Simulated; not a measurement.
# Nb4Hf6Si6, a composed functional: a self-consistent calculation at fixed positions

Program: an electronic-structure code (development build), plane waves with its own PAW datasets. The cell is a known structure type with other elements put in, then strained and with its atoms displaced. It was generated, and needn't be a real material.

## Input

Lengths are in Å, energies in eV and positions fractional. Keys for the starting density, mixing and convergence are left out.

```yaml
crystal:
  lattice:
    - [4.037225, 7.189201, 0.02143]
    - [-3.852085, 7.08231, 0.043942]
    - [-0.015563, 0.026092, 5.245997]
  atoms:
    - { symbol: Nb, position: [0.339844, 0.322193, 0.001998] }
    - { symbol: Nb, position: [0.66382, 0.670409, 0.511642] }
    - { symbol: Nb, position: [0.678931, 0.666559, 0.002826] }
    - { symbol: Nb, position: [0.343215, 0.334066, 0.490643] }
    - { symbol: Hf, position: [0.239311, 0.743237, 0.213923] }
    - { symbol: Hf, position: [0.255976, 0.992115, 0.761774] }
    - { symbol: Hf, position: [0.998607, 0.245031, 0.242015] }
    - { symbol: Hf, position: [0.761724, 0.245527, 0.727708] }
    - { symbol: Hf, position: [0.753022, 0.002971, 0.246921] }
    - { symbol: Hf, position: [0.994207, 0.750029, 0.734679] }
    - { symbol: Si, position: [0.614304, 0.4074, 0.241344] }
    - { symbol: Si, position: [0.592971, 0.994737, 0.763368] }
    - { symbol: Si, position: [0.988392, 0.609873, 0.213642] }
    - { symbol: Si, position: [0.387224, 0.608702, 0.743964] }
    - { symbol: Si, position: [0.383868, 0.004783, 0.242573] }
    - { symbol: Si, position: [0.96901, 0.406759, 0.753982] }
kpoints:
  mp_grid: { grid: [3, 3, 4], shift: [0.0, 0.0, 0.5] }
magnetization:
  spin_polarized: false
scf:
  occupations: { method: fermi_dirac }
  lower_state_search: "off"
hamiltonian:
  pseudopotentials: { kind: paw }
  xc: { exchange: { pbe: 0.36, slater: 0.64 }, correlation: vwn5 }
basis:
  ecutwfc: 420
```

## Result

- Free energy: -115322.0892 eV per cell, -7207.6306 eV per atom (its zero depends on the PAW datasets)
- Energy extrapolated to zero smearing: -115321.9398 eV per cell
- Valence electrons: 232
- k-points at the start of the run: 18
- Spin: not polarised

Electrons near each atom are the smooth valence density's integral over a sphere (radii in Å: Nb 1.40, Hf 1.40, Si 1.40). The spheres may overlap, only waves up to 11 Å⁻¹ are summed, and the values aren't ionic charges.

| Atom | Electrons |
|---|---|
| Nb 1 | 11.52 |
| Nb 2 | 11.56 |
| Nb 3 | 11.66 |
| Nb 4 | 11.45 |
| Hf 5 | 23.96 |
| Hf 6 | 23.99 |
| Hf 7 | 23.99 |
| Hf 8 | 23.95 |
| Hf 9 | 23.95 |
| Hf 10 | 23.96 |
| Si 11 | 3.55 |
| Si 12 | 3.61 |
| Si 13 | 3.60 |
| Si 14 | 3.54 |
| Si 15 | 3.55 |
| Si 16 | 3.63 |

Long-wave Fourier components of the smooth valence density, as its integral over the cell times exp(-iG·r), in electrons:

| h k l | d, Å | Re | Im |
|---|---|---|---|
| 1 1 0 | 7.134 | 21.9 | 1.04 |
| 1 0 0 | 6.982 | 23.8 | 2.52 |
| 0 1 0 | 6.826 | 22.2 | 1.06 |
| 0 0 1 | 5.246 | 4.13 | 0.12 |
| 1 1 1 | 4.246 | 4.07 | -5.00 |
| 1 1 -1 | 4.207 | -4.28 | -1.75 |
| 1 0 -1 | 4.195 | 1.16 | -7.04 |
| 1 0 1 | 4.193 | -0.55 | -9.47 |
| 0 1 1 | 4.179 | -1.33 | 5.10 |
| 0 1 -1 | 4.140 | 5.12 | 3.59 |
| 2 1 0 | 4.121 | -4.24 | -1.05 |
| 1 2 0 | 4.026 | -12.1 | -2.98 |
| 1 -1 0 | 3.944 | -11.3 | -1.01 |
| 2 2 0 | 3.567 | -49.7 | 1.36 |

This state isn't known to be the ground state.
